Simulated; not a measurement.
# O10Sr2P4, r2SCAN: a self-consistent calculation at fixed positions

Program: an electronic-structure code (development build), plane waves with its own PAW datasets. The cell is a slab in vacuum. It was generated, and needn't be a real material.

## Input

Lengths are in Å, energies in eV and positions fractional. Keys for the starting density, mixing and convergence are left out.

```yaml
crystal:
  lattice:
    - [7.689405, 0.0, 0.0]
    - [1.84089, -5.466168, 0.0]
    - [0.0, 0.0, 21.28621747]
  atoms:
    - { symbol: O, position: [0.811035, 0.095275, 0.43226757] }
    - { symbol: O, position: [0.437685, 0.624716, 0.51566178] }
    - { symbol: Sr, position: [0.878824, 0.749221, 0.49608368] }
    - { symbol: Sr, position: [0.352999, 0.939362, 0.44304248] }
    - { symbol: P, position: [0.284692, 0.665862, 0.58453098] }
    - { symbol: O, position: [0.568847, 0.067909, 0.51782301] }
    - { symbol: O, position: [0.677159, 0.623085, 0.43588048] }
    - { symbol: P, position: [0.620379, 0.345034, 0.47777922] }
    - { symbol: O, position: [0.814924, 0.378695, 0.54828131] }
    - { symbol: O, position: [0.458375, 0.319802, 0.39931942] }
    - { symbol: O, position: [0.144959, 0.435363, 0.54460077] }
    - { symbol: O, position: [0.089679, 0.267456, 0.40314864] }
    - { symbol: O, position: [0.128721, 0.752111, 0.40638571] }
    - { symbol: O, position: [0.112205, 0.961093, 0.54358555] }
    - { symbol: P, position: [0.041125, 0.219036, 0.56916496] }
    - { symbol: P, position: [0.563192, 0.016792, 0.60068058] }
kpoints:
  mp_grid: { grid: [3, 4, 1], shift: [0.0, 0.0, 0.0] }
magnetization:
  spin_polarized: false
scf:
  occupations: { method: fermi_dirac }
  lower_state_search: "off"
hamiltonian:
  pseudopotentials: { kind: paw }
  xc: r2scan
efield:
  axis: 3
  dipole_correction: true
  amplitude: 0.208
basis:
  ecutwfc: 500
```

## Result

- Free energy: -15815.4493 eV per cell, -988.4656 eV per atom (its zero depends on the PAW datasets)
- Energy extrapolated to zero smearing: -15815.1636 eV per cell
- Valence electrons: 100
- k-points at the start of the run: 7
- Spin: not polarised

Electrons near each atom are the smooth valence density's integral over a sphere (radii in Å: O 0.95, Sr 1.40, P 1.39). The spheres may overlap, only waves up to 11 Å⁻¹ are summed, and the values aren't ionic charges.

| Atom | Electrons |
|---|---|
| O 1 | 5.42 |
| O 2 | 5.66 |
| Sr 3 | 8.17 |
| Sr 4 | 8.11 |
| P 5 | 4.28 |
| O 6 | 5.67 |
| O 7 | 5.52 |
| P 8 | 4.74 |
| O 9 | 5.64 |
| O 10 | 5.28 |
| O 11 | 5.66 |
| O 12 | 5.19 |
| O 13 | 5.25 |
| O 14 | 5.92 |
| P 15 | 6.65 |
| P 16 | 4.33 |

Long-wave Fourier components of the smooth valence density, as its integral over the cell times exp(-iG·r), in electrons:

| h k l | d, Å | Re | Im |
|---|---|---|---|
| 0 0 1 | 21.286 | -90.9 | -5.97 |
| 0 0 2 | 10.643 | 67.0 | 9.51 |
| 1 0 0 | 7.287 | 0.05 | -2.32 |
| 0 0 3 | 7.095 | -36.6 | -8.90 |
| 1 0 1 | 6.894 | -0.46 | 1.91 |
| 1 0 -1 | 6.894 | 0.34 | -0.13 |
| 1 0 2 | 6.013 | -0.25 | 0.03 |
| 1 0 -2 | 6.013 | 0.05 | 5.35 |
| 0 1 0 | 5.466 | 2.30 | -0.69 |
| 0 0 4 | 5.322 | 9.11 | 3.84 |
| 0 1 1 | 5.294 | -2.51 | -0.62 |
| 0 1 -1 | 5.294 | -1.48 | -0.15 |
| 1 1 0 | 5.250 | 3.94 | -2.08 |
| 1 1 1 | 5.098 | -2.49 | 0.92 |

This state isn't known to be the ground state.
